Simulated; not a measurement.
# P2Sb2O8, r2SCAN: a self-consistent calculation at fixed positions

Program: an electronic-structure code (development build), plane waves with its own PAW datasets. The cell is a known structure type with other elements put in, then strained and with its atoms displaced. It was generated, and needn't be a real material. It carries a charge of -1 e.

## Input

Lengths are in Å, energies in eV and positions fractional. Keys for the starting density, mixing and convergence are left out.

```yaml
crystal:
  lattice:
    - [4.719598, 0.038474, 0.015104]
    - [0.055577, 6.99508, 0.05841]
    - [-0.306822, 0.042039, 5.241352]
  atoms:
    - { symbol: P, position: [0.683477, 0.236666, 0.113959] }
    - { symbol: P, position: [0.322601, 0.743965, 0.943651] }
    - { symbol: Sb, position: [0.225535, 0.212898, 0.689828] }
    - { symbol: Sb, position: [0.79732, 0.750209, 0.318984] }
    - { symbol: O, position: [0.822298, 0.23179, 0.829589] }
    - { symbol: O, position: [0.153319, 0.736985, 0.188882] }
    - { symbol: O, position: [0.343525, 0.252413, 0.053282] }
    - { symbol: O, position: [0.625035, 0.744772, 0.965994] }
    - { symbol: O, position: [0.786572, 0.068215, 0.280702] }
    - { symbol: O, position: [0.187973, 0.560984, 0.710593] }
    - { symbol: O, position: [0.17208, 0.944196, 0.701016] }
    - { symbol: O, position: [0.804347, 0.414581, 0.286645] }
kpoints:
  mp_grid: { grid: [4, 3, 4], shift: [0.5, 0.5, 0.5] }
magnetization:
  spin_polarized: false
scf:
  occupations: { method: fermi_dirac }
  lower_state_search: "off"
hamiltonian:
  pseudopotentials: { kind: paw }
  xc: r2scan
total_charge: -1
basis:
  ecutwfc: 500
```

## Result

- Free energy: -19054.1602 eV per cell, -1587.8467 eV per atom (its zero depends on the PAW datasets)
- Energy extrapolated to zero smearing: -19054.1065 eV per cell
- Valence electrons: 89
- k-points at the start of the run: 24
- Spin: not polarised

Electrons near each atom are the smooth valence density's integral over a sphere (radii in Å: P 1.39, Sb 1.40, O 0.95). The spheres may overlap, only waves up to 11 Å⁻¹ are summed, and the values aren't ionic charges.

| Atom | Electrons |
|---|---|
| P 1 | 8.46 |
| P 2 | 7.95 |
| Sb 3 | 13.42 |
| Sb 4 | 13.41 |
| O 5 | 5.84 |
| O 6 | 6.03 |
| O 7 | 5.90 |
| O 8 | 6.10 |
| O 9 | 5.95 |
| O 10 | 5.60 |
| O 11 | 5.74 |
| O 12 | 5.79 |

Long-wave Fourier components of the smooth valence density, as the integral over the cell of the density times exp(-iG·r), in electrons:

| h k l | d, Å | Re | Im |
|---|---|---|---|
| 0 1 0 | 6.994 | 3.37 | -0.87 |
| 0 0 1 | 5.242 | 5.64 | -1.63 |
| 1 0 0 | 4.712 | 8.91 | -0.12 |
| 0 1 1 | 4.229 | 14.0 | 2.13 |
| 0 1 -1 | 4.161 | -16.2 | -3.24 |
| 1 1 0 | 3.939 | -6.45 | 0.72 |
| 1 -1 0 | 3.877 | 7.47 | -2.22 |
| 1 0 -1 | 3.605 | -36.7 | 0.08 |
| 0 2 0 | 3.497 | -28.9 | -6.46 |
| 1 0 1 | 3.411 | 18.4 | -0.22 |
| 1 1 -1 | 3.206 | -5.07 | -0.64 |
| 1 -1 -1 | 3.202 | 0.67 | 0.54 |
| 1 1 1 | 3.095 | 13.6 | 0.15 |
| 1 -1 1 | 3.038 | -9.45 | 5.60 |

This state isn't known to be the ground state.
